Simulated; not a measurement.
# FeO, r2SCAN +U: a self-consistent calculation at fixed positions

Program: an electronic-structure code (development build), plane waves with its own PAW datasets. The cell is a known structure type with other elements put in, at an estimated volume. It was generated, and needn't be a real material.

## Input

Lengths are in Å, energies in eV and positions fractional. Keys for the starting density, mixing and convergence are left out.

```yaml
crystal:
  lattice:
    - [0.0, 2.14302451, 2.14302451]
    - [2.14302451, 0.0, 2.14302451]
    - [2.14302451, 2.14302451, 0.0]
  atoms:
    - { symbol: Fe, position: [0.0, 0.0, 0.0], spin: 4.0 }
    - { symbol: O, position: [0.5, 0.5, 0.5] }
kpoints:
  mp_grid: { grid: [7, 7, 7], shift: [0.0, 0.0, 0.0] }
magnetization:
  spin_polarized: true
scf:
  occupations: { method: fermi_dirac }
hamiltonian:
  pseudopotentials: { kind: paw }
  xc: r2scan
  hubbard:
    projectors: all-electron-ortho-atomic
    sites: [{ species: Fe, l: d, u_eff: 6.63 }]
basis:
  ecutwfc: 500
```

## Result

- Free energy: -5053.1355 eV per cell, -2526.5677 eV per atom (its zero depends on the PAW datasets)
- Energy extrapolated to zero smearing: -5053.1355 eV per cell
- Valence electrons: 22
- k-points at the start of the run: 172 (the crystal's symmetry wasn't imposed)
- Spin: collinear
- Total spin moment of the cell: about 4.0 μB

Electrons near each atom are the smooth valence density's integral over a sphere (radii in Å: Fe 1.40, O 0.95). The spheres may overlap, only waves up to 11 Å⁻¹ are summed, and the values aren't ionic charges. The spin moments are the program's own, from other spheres that don't overlap.

| Atom | Electrons | Spin moment, μB |
|---|---|---|
| Fe 1 | 15.47 | 3.55 |
| O 2 | 5.82 | 0.15 |

Eigenvalues of the Hubbard occupation matrices (spin up; spin down):

- Fe 1 3d: 1.00 1.00 1.00 1.00 1.00; 0.03 0.03 0.08 0.09 0.99

Long-wave Fourier components of the smooth valence density, as its integral over the cell times exp(-iG·r), in electrons:

| h k l | d, Å | Re | Im |
|---|---|---|---|
| 0 0 1 | 2.475 | 6.21 | 0.00 |
| 0 1 0 | 2.475 | 6.09 | 0.00 |
| 1 0 0 | 2.475 | 6.09 | 0.00 |
| 1 1 1 | 2.475 | 6.21 | 0.00 |
| 0 1 1 | 2.143 | 12.4 | 0.00 |
| 1 0 1 | 2.143 | 12.4 | 0.00 |
| 1 1 0 | 2.143 | 12.3 | 0.00 |
| 0 1 -1 | 1.515 | 7.96 | 0.00 |
| 1 0 -1 | 1.515 | 7.96 | 0.00 |
| 1 1 2 | 1.515 | 8.21 | 0.00 |
| 1 2 1 | 1.515 | 7.96 | 0.00 |
| 1 -1 0 | 1.515 | 7.76 | 0.00 |
| 2 1 1 | 1.515 | 7.96 | 0.00 |
| 0 1 2 | 1.292 | 3.64 | 0.00 |

This state isn't known to be the ground state.
